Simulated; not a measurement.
# Ce3Tl, PBE: a self-consistent calculation at fixed positions

Program: an electronic-structure code (development build), plane waves with its own PAW datasets. The cell matches entry 1524611 of the Crystallography Open Database, at 1.037 times its volume per atom.

## Input

Lengths are in Å, energies in eV and positions fractional. Keys for the starting density, mixing and convergence are left out.

```yaml
crystal:
  lattice:
    - [5.07137382, 0.0, 0.0]
    - [0.0, 5.07137382, 0.0]
    - [0.0, 0.0, 5.07137382]
  atoms:
    - { symbol: Ce, position: [0.0, 0.5, 0.5] }
    - { symbol: Ce, position: [0.5, 0.0, 0.5] }
    - { symbol: Ce, position: [0.5, 0.5, 0.0] }
    - { symbol: Tl, position: [0.0, 0.0, 0.0] }
kpoints:
  mp_grid: { grid: [4, 4, 4], shift: [0.5, 0.5, 0.5] }
magnetization:
  spin_polarized: true
scf:
  occupations: { method: fermi_dirac }
hamiltonian:
  pseudopotentials: { kind: paw }
  xc: pbe
basis:
  ecutwfc: 420
```

## Result

- Free energy: -31171.4613 eV per cell, -7792.8653 eV per atom (its zero depends on the PAW datasets)
- Energy extrapolated to zero smearing: -31171.2090 eV per cell
- Valence electrons: 49
- k-points at the start of the run: 4
- Spin: collinear
- Total spin moment of the cell: about 3.9 μB

Electrons near each atom are the smooth valence density's integral over a sphere (radii in Å: Ce 1.40, Tl 1.40). The spheres may overlap, only waves up to 11 Å⁻¹ are summed, and the values aren't ionic charges. The spin moments are the program's own, from other spheres that don't overlap.

| Atom | Electrons | Spin moment, μB |
|---|---|---|
| Ce 1 | 9.37 | 1.13 |
| Ce 2 | 9.37 | 1.13 |
| Ce 3 | 9.37 | 1.13 |
| Tl 4 | 11.34 | -0.03 |

Long-wave Fourier components of the smooth valence density, as its integral over the cell times exp(-iG·r), in electrons:

| h k l | d, Å | Re | Im |
|---|---|---|---|
| 0 0 1 | 5.071 | 1.95 | 0.00 |
| 0 1 0 | 5.071 | 1.95 | 0.00 |
| 1 0 0 | 5.071 | 1.95 | 0.00 |
| 0 1 1 | 3.586 | 2.38 | 0.00 |
| 0 1 -1 | 3.586 | 2.38 | 0.00 |
| 1 0 1 | 3.586 | 2.38 | 0.00 |
| 1 0 -1 | 3.586 | 2.38 | 0.00 |
| 1 1 0 | 3.586 | 2.38 | 0.00 |
| 1 -1 0 | 3.586 | 2.38 | 0.00 |
| 1 1 1 | 2.928 | 19.7 | 0.00 |
| 1 1 -1 | 2.928 | 19.7 | 0.00 |
| 1 -1 1 | 2.928 | 19.7 | 0.00 |
| 1 -1 -1 | 2.928 | 19.7 | 0.00 |
| 0 0 2 | 2.536 | 15.4 | 0.00 |

This state isn't known to be the ground state. An open f shell has many self-consistent states, and a run often ends in a higher one.
